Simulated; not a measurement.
# F6CsBr, r2SCAN: a self-consistent calculation at fixed positions

Program: an electronic-structure code (development build), plane waves with its own PAW datasets. The cell matches entry 1541189 of the Crystallography Open Database, at 1.040 times its volume per atom.

## Input

Lengths are in Å, energies in eV and positions fractional. Keys for the starting density, mixing and convergence are left out.

```yaml
crystal:
  lattice:
    - [5.295441, 0.0, 0.0]
    - [-0.599549, 5.261391, 0.0]
    - [-0.599549, -0.671752, 5.218334]
  atoms:
    - { symbol: F, position: [0.0778, 0.8089, 0.7042] }
    - { symbol: F, position: [0.7042, 0.0778, 0.8089] }
    - { symbol: F, position: [0.8089, 0.7042, 0.0778] }
    - { symbol: F, position: [0.9222, 0.1911, 0.2958] }
    - { symbol: F, position: [0.2958, 0.9222, 0.1911] }
    - { symbol: F, position: [0.1911, 0.2958, 0.9222] }
    - { symbol: Cs, position: [0.5, 0.5, 0.5] }
    - { symbol: Br, position: [0.0, 0.0, 0.0] }
kpoints:
  mp_grid: { grid: [4, 4, 4], shift: [0.5, 0.5, 0.5] }
magnetization:
  spin_polarized: false
scf:
  occupations: { method: cold, width: 0.1681 }
  lower_state_search: "off"
hamiltonian:
  pseudopotentials: { kind: paw }
  xc: r2scan
total_charge: -2
basis:
  ecutwfc: 500
```

## Result

- Free energy: -13320.8375 eV per cell, -1665.1047 eV per atom (its zero depends on the PAW datasets)
- Energy extrapolated to zero smearing: -13320.8173 eV per cell
- Valence electrons: 60
- k-points at the start of the run: 12
- Spin: not polarised

Electrons near each atom are the smooth valence density's integral over a sphere (radii in Å: F 0.96, Cs 1.40, Br 1.40). The spheres may overlap, only waves up to 11 Å⁻¹ are summed, and the values aren't ionic charges.

| Atom | Electrons |
|---|---|
| F 1 | 6.78 |
| F 2 | 6.78 |
| F 3 | 6.78 |
| F 4 | 6.78 |
| F 5 | 6.78 |
| F 6 | 6.78 |
| Cs 7 | 6.77 |
| Br 8 | 7.65 |

Long-wave Fourier components of the smooth valence density, as its integral over the cell times exp(-iG·r), in electrons:

| h k l | d, Å | Re | Im |
|---|---|---|---|
| 0 1 0 | 5.218 | 11.5 | 0.00 |
| 0 0 1 | 5.218 | 11.5 | 0.00 |
| 1 0 0 | 5.218 | 11.5 | 0.00 |
| 0 1 -1 | 3.951 | 7.95 | 0.00 |
| 1 -1 0 | 3.951 | 7.95 | 0.00 |
| 1 0 -1 | 3.951 | 7.95 | 0.00 |
| 0 1 1 | 3.475 | 6.65 | 0.00 |
| 1 0 1 | 3.475 | 6.65 | 0.00 |
| 1 1 0 | 3.475 | 6.65 | 0.00 |
| 1 -1 1 | 3.150 | 4.94 | 0.00 |
| 1 -1 -1 | 3.150 | 4.94 | 0.00 |
| 1 1 -1 | 3.150 | 4.94 | 0.00 |
| 1 1 1 | 2.689 | -26.4 | 0.00 |
| 0 2 0 | 2.609 | -6.20 | 0.00 |

This state isn't known to be the ground state.
